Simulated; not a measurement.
# Cu4C4Mg2, PBE: a self-consistent calculation at fixed positions

Program: an electronic-structure code (development build), plane waves with its own PAW datasets. The cell is a known structure type with other elements put in, at an estimated volume. It was generated, and needn't be a real material.

## Input

Lengths are in Å, energies in eV and positions fractional. Keys for the starting density, mixing and convergence are left out.

```yaml
crystal:
  lattice:
    - [1.673193, 2.898058, 0.0]
    - [-1.673194, 2.898058, 5.764268]
    - [3.346387, 0.0, 5.764268]
  atoms:
    - { symbol: Cu, position: [0.31135, 0.35532, 0.02198] }
    - { symbol: Cu, position: [0.81135, 0.85532, 0.52198] }
    - { symbol: Cu, position: [0.18865, 0.14468, 0.47802] }
    - { symbol: Cu, position: [0.68865, 0.64468, 0.97802] }
    - { symbol: C, position: [0.1327, 0.53397, 0.20063] }
    - { symbol: C, position: [0.6327, 0.03397, 0.70063] }
    - { symbol: C, position: [0.3673, 0.96603, 0.29937] }
    - { symbol: C, position: [0.8673, 0.46603, 0.79937] }
    - { symbol: Mg, position: [0.0, 0.0, 0.0] }
    - { symbol: Mg, position: [0.5, 0.5, 0.5] }
kpoints:
  mp_grid: { grid: [6, 4, 4], shift: [0.0, 0.5, 0.5] }
magnetization:
  spin_polarized: true
  magnetic_field: -4.01
scf:
  occupations: { method: fermi_dirac }
hamiltonian:
  pseudopotentials: { kind: paw }
  xc: pbe
basis:
  ecutwfc: 420
```

## Result

- Free energy: -31343.4715 eV per cell, -3134.3471 eV per atom (its zero depends on the PAW datasets)
- Energy extrapolated to zero smearing: -31343.3853 eV per cell
- Valence electrons: 112
- k-points at the start of the run: 48
- Spin: collinear, with every site's spin moment under 0.01 μB

Electrons near each atom are the smooth valence density's integral over a sphere (radii in Å: Cu 1.40, C 1.06, Mg 1.40). The spheres may overlap, only waves up to 11 Å⁻¹ are summed, and the values aren't ionic charges.

| Atom | Electrons |
|---|---|
| Cu 1 | 19.33 |
| Cu 2 | 19.33 |
| Cu 3 | 19.33 |
| Cu 4 | 19.33 |
| C 5 | 3.67 |
| C 6 | 3.67 |
| C 7 | 3.67 |
| C 8 | 3.67 |
| Mg 9 | 8.98 |
| Mg 10 | 8.98 |

Long-wave Fourier components of the smooth valence density, as its integral over the cell times exp(-iG·r), in electrons:

| h k l | d, Å | Re | Im |
|---|---|---|---|
| 0 1 1 | 5.764 | -33.8 | 0.00 |
| 1 0 1 | 2.898 | -19.1 | 0.00 |
| 1 1 0 | 2.898 | -19.1 | 0.00 |
| 0 1 -1 | 2.898 | -19.1 | 0.00 |
| 0 2 2 | 2.882 | 6.69 | 0.00 |
| 1 -1 0 | 2.589 | 58.6 | 0.00 |
| 1 0 -1 | 2.589 | 7.02 | 0.00 |
| 1 2 1 | 2.589 | 58.6 | 0.00 |
| 1 1 2 | 2.589 | 7.02 | 0.00 |
| 0 2 0 | 2.589 | 7.02 | 0.00 |
| 0 0 2 | 2.589 | 58.6 | 0.00 |
| 1 -2 -1 | 2.044 | -25.7 | 0.00 |
| 1 -1 -2 | 2.044 | 52.4 | 0.00 |
| 1 3 2 | 2.044 | -25.7 | 0.00 |

This state isn't known to be the ground state.
